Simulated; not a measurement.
# Nb2Se8Cu2Cd4, r2SCAN: a self-consistent calculation at fixed positions

Program: an electronic-structure code (development build), plane waves with its own PAW datasets. The cell is a known structure type with other elements put in, at an estimated volume. It was generated, and needn't be a real material.

## Input

Lengths are in Å, energies in eV and positions fractional. Keys for the starting density, mixing and convergence are left out.

```yaml
crystal:
  lattice:
    - [-5.380411, 0.0, 0.0]
    - [2.690205, 0.0, 11.454645]
    - [2.690205, 6.463922, 0.0]
  atoms:
    - { symbol: Nb, position: [0.625, 0.25, 0.25] }
    - { symbol: Nb, position: [0.375, 0.75, 0.75] }
    - { symbol: Se, position: [0.8239, 0.362, 0.0498] }
    - { symbol: Se, position: [0.5381, 0.362, 0.4502] }
    - { symbol: Se, position: [0.9121, 0.138, 0.4502] }
    - { symbol: Se, position: [0.2259, 0.138, 0.0498] }
    - { symbol: Se, position: [0.1761, 0.638, 0.9502] }
    - { symbol: Se, position: [0.4619, 0.638, 0.5498] }
    - { symbol: Se, position: [0.0879, 0.862, 0.5498] }
    - { symbol: Se, position: [0.7741, 0.862, 0.9502] }
    - { symbol: Cu, position: [0.125, 0.25, 0.25] }
    - { symbol: Cu, position: [0.875, 0.75, 0.75] }
    - { symbol: Cd, position: [0.1963, 0.3926, 0.75] }
    - { symbol: Cd, position: [0.5537, 0.1074, 0.75] }
    - { symbol: Cd, position: [0.8037, 0.6074, 0.25] }
    - { symbol: Cd, position: [0.4463, 0.8926, 0.25] }
kpoints:
  mp_grid: { grid: [4, 2, 3], shift: [0.5, 0.0, 0.5] }
magnetization:
  spin_polarized: false
scf:
  occupations: { method: fermi_dirac }
  lower_state_search: "off"
hamiltonian:
  pseudopotentials: { kind: paw }
  xc: r2scan
total_charge: 2
basis:
  ecutwfc: 500
```

## Result

- Free energy: -99307.3394 eV per cell, -6206.7087 eV per atom (its zero depends on the PAW datasets)
- Energy extrapolated to zero smearing: -99307.2321 eV per cell
- Valence electrons: 270
- k-points at the start of the run: 12
- Spin: not polarised

Electrons near each atom are the smooth valence density's integral over a sphere (radii in Å: Nb 1.40, Se 1.40, Cu 1.40, Cd 1.40). The spheres may overlap, only waves up to 11 Å⁻¹ are summed, and the values aren't ionic charges.

| Atom | Electrons |
|---|---|
| Nb 1 | 12.15 |
| Nb 2 | 12.15 |
| Se 3 | 15.28 |
| Se 4 | 15.28 |
| Se 5 | 15.28 |
| Se 6 | 15.28 |
| Se 7 | 15.28 |
| Se 8 | 15.28 |
| Se 9 | 15.28 |
| Se 10 | 15.28 |
| Cu 11 | 19.12 |
| Cu 12 | 19.12 |
| Cd 13 | 18.31 |
| Cd 14 | 18.31 |
| Cd 15 | 18.31 |
| Cd 16 | 18.31 |

Long-wave Fourier components of the smooth valence density, as its integral over the cell times exp(-iG·r), in electrons:

| h k l | d, Å | Re | Im |
|---|---|---|---|
| 0 2 0 | 5.727 | -59.1 | 0.00 |
| 0 1 1 | 5.629 | -38.8 | 0.00 |
| 0 1 -1 | 5.629 | 38.8 | 0.00 |
| 1 0 -1 | 4.855 | 2.59 | 0.00 |
| 1 0 0 | 4.855 | 2.59 | 0.00 |
| 1 -1 0 | 4.855 | 2.59 | 0.00 |
| 1 -1 -1 | 4.855 | -2.59 | 0.00 |
| 1 -2 0 | 4.164 | -15.4 | 0.00 |
| 1 -2 -1 | 4.164 | -15.4 | 0.00 |
| 1 1 0 | 4.164 | -15.4 | 0.00 |
| 1 1 -1 | 4.164 | 15.4 | 0.00 |
| 1 2 0 | 3.368 | -17.5 | 0.00 |
| 1 2 -1 | 3.368 | -17.5 | 0.00 |
| 1 -3 0 | 3.368 | -17.5 | 0.00 |

This state isn't known to be the ground state.
